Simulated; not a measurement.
# As2Bi4, r2SCAN with spin-orbit coupling: a self-consistent calculation at fixed positions

Program: an electronic-structure code (development build), plane waves with its own PAW datasets. The cell is a known structure type with other elements put in, at an estimated volume. It was generated, and needn't be a real material.

## Input

Lengths are in Å, energies in eV and positions fractional. Keys for the starting density, mixing and convergence are left out.

```yaml
crystal:
  lattice:
    - [4.669024, 0.0, 0.0]
    - [0.0, 4.669024, 0.0]
    - [0.0, 0.0, 7.324008]
  atoms:
    - { symbol: As, position: [0.0, 0.5, 0.709] }
    - { symbol: As, position: [0.5, 0.0, 0.291] }
    - { symbol: Bi, position: [0.0, 0.0, 0.0] }
    - { symbol: Bi, position: [0.5, 0.5, 0.0] }
    - { symbol: Bi, position: [0.0, 0.5, 0.303] }
    - { symbol: Bi, position: [0.5, 0.0, 0.697] }
kpoints:
  mp_grid: { grid: [4, 4, 3], shift: [0.5, 0.5, 0.5] }
magnetization:
  noncollinear: true
  spin_orbit: true
scf:
  occupations: { method: fermi_dirac }
hamiltonian:
  pseudopotentials: { kind: paw_fr }
  xc: r2scan
basis:
  ecutwfc: 500
```

## Result

- Free energy: -59229.6671 eV per cell, -9871.6112 eV per atom (its zero depends on the PAW datasets)
- Energy extrapolated to zero smearing: -59229.5967 eV per cell
- Valence electrons: 90
- k-points at the start of the run: 6
- Spin: spinor wavefunctions, with every site's spin moment under 0.01 μB

Electrons near each atom are the smooth valence density's integral over a sphere (radii in Å: As 1.40, Bi 1.40). The spheres may overlap, only waves up to 11 Å⁻¹ are summed, and the values aren't ionic charges.

| Atom | Electrons |
|---|---|
| As 1 | 13.85 |
| As 2 | 13.85 |
| Bi 3 | 12.88 |
| Bi 4 | 12.88 |
| Bi 5 | 12.83 |
| Bi 6 | 12.83 |

Long-wave Fourier components of the smooth valence density, as its integral over the cell times exp(-iG·r), in electrons:

| h k l | d, Å | Re | Im |
|---|---|---|---|
| 0 0 1 | 7.324 | 10.7 | 0.00 |
| 0 1 1 | 3.937 | 0.00 | -3.61 |
| 0 1 -1 | 3.937 | 0.00 | 3.61 |
| 1 0 1 | 3.937 | 0.00 | 3.61 |
| 1 0 -1 | 3.937 | 0.00 | -3.61 |
| 0 0 2 | 3.662 | -15.6 | 0.00 |
| 1 1 0 | 3.301 | -21.3 | 0.00 |
| 1 -1 0 | 3.301 | -21.3 | 0.00 |
| 1 1 1 | 3.010 | 26.1 | 0.00 |
| 1 1 -1 | 3.010 | 26.1 | 0.00 |
| 1 -1 1 | 3.010 | 26.1 | 0.00 |
| 1 -1 -1 | 3.010 | 26.1 | 0.00 |
| 0 1 2 | 2.881 | 0.00 | 0.31 |
| 0 1 -2 | 2.881 | 0.00 | -0.31 |

This state isn't known to be the ground state.
